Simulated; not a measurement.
# SrGeN3, HSE06 with spin-orbit coupling: a self-consistent calculation at fixed positions

Program: an electronic-structure code (development build), plane waves with its own PAW datasets. The cell is a known structure type with other elements put in, at an estimated volume. It was generated, and needn't be a real material.

## Input

Lengths are in Å, energies in eV and positions fractional. Keys for the starting density, mixing and convergence are left out.

```yaml
crystal:
  lattice:
    - [3.861448, 0.0, 0.0]
    - [0.0, 3.861448, 0.0]
    - [0.0, 0.0, 3.861448]
  atoms:
    - { symbol: Sr, position: [0.0, 0.0, 0.0] }
    - { symbol: Ge, position: [0.5, 0.5, 0.5] }
    - { symbol: "N", position: [0.0, 0.5, 0.5] }
    - { symbol: "N", position: [0.5, 0.0, 0.5] }
    - { symbol: "N", position: [0.5, 0.5, 0.0] }
kpoints:
  mp_grid: { grid: [3, 3, 3], shift: [0, 0, 0] }
magnetization:
  noncollinear: true
  spin_orbit: true
scf:
  occupations: { method: fermi_dirac, width: 0.0287 }
hamiltonian:
  pseudopotentials: { kind: paw_fr }
  xc: hse06
basis:
  ecutwfc: 420
```

## Result

The hybrid ran on the mesh above. Its free energy and density were then corrected to a 5×5×5 mesh, by adding the change that a PBE run showed between the two meshes.

- Free energy: -8988.5122 eV per cell, -1797.7024 eV per atom (its zero depends on the PAW datasets)
- Valence electrons: 39
- k-points at the start of the run: 4
- Spin: spinor wavefunctions, with every site's spin moment under 0.01 μB

Electrons near each atom are the smooth valence density's integral over a sphere (radii in Å: Sr 1.40, Ge 1.40, N 1.02). The spheres may overlap, only waves up to 11 Å⁻¹ are summed, and the values aren't ionic charges.

| Atom | Electrons |
|---|---|
| Sr 1 | 8.09 |
| Ge 2 | 14.46 |
| N 3 | 4.79 |
| N 4 | 4.79 |
| N 5 | 4.79 |

Long-wave Fourier components of the smooth valence density, as its integral over the cell times exp(-iG·r), in electrons:

| h k l | d, Å | Re | Im |
|---|---|---|---|
| 0 0 1 | 3.861 | -8.73 | 0.00 |
| 0 1 0 | 3.861 | -8.73 | 0.00 |
| 1 0 0 | 3.861 | -8.73 | 0.00 |
| 0 1 1 | 2.731 | 10.0 | 0.00 |
| 0 1 -1 | 2.731 | 10.0 | 0.00 |
| 1 0 1 | 2.731 | 10.0 | 0.00 |
| 1 0 -1 | 2.731 | 10.0 | 0.00 |
| 1 1 0 | 2.731 | 10.0 | 0.00 |
| 1 -1 0 | 2.731 | 10.0 | 0.00 |
| 1 1 1 | 2.229 | 2.31 | 0.00 |
| 1 1 -1 | 2.229 | 2.31 | 0.00 |
| 1 -1 1 | 2.229 | 2.31 | 0.00 |
| 1 -1 -1 | 2.229 | 2.31 | 0.00 |
| 0 0 2 | 1.931 | 14.9 | 0.00 |

This state isn't known to be the ground state.
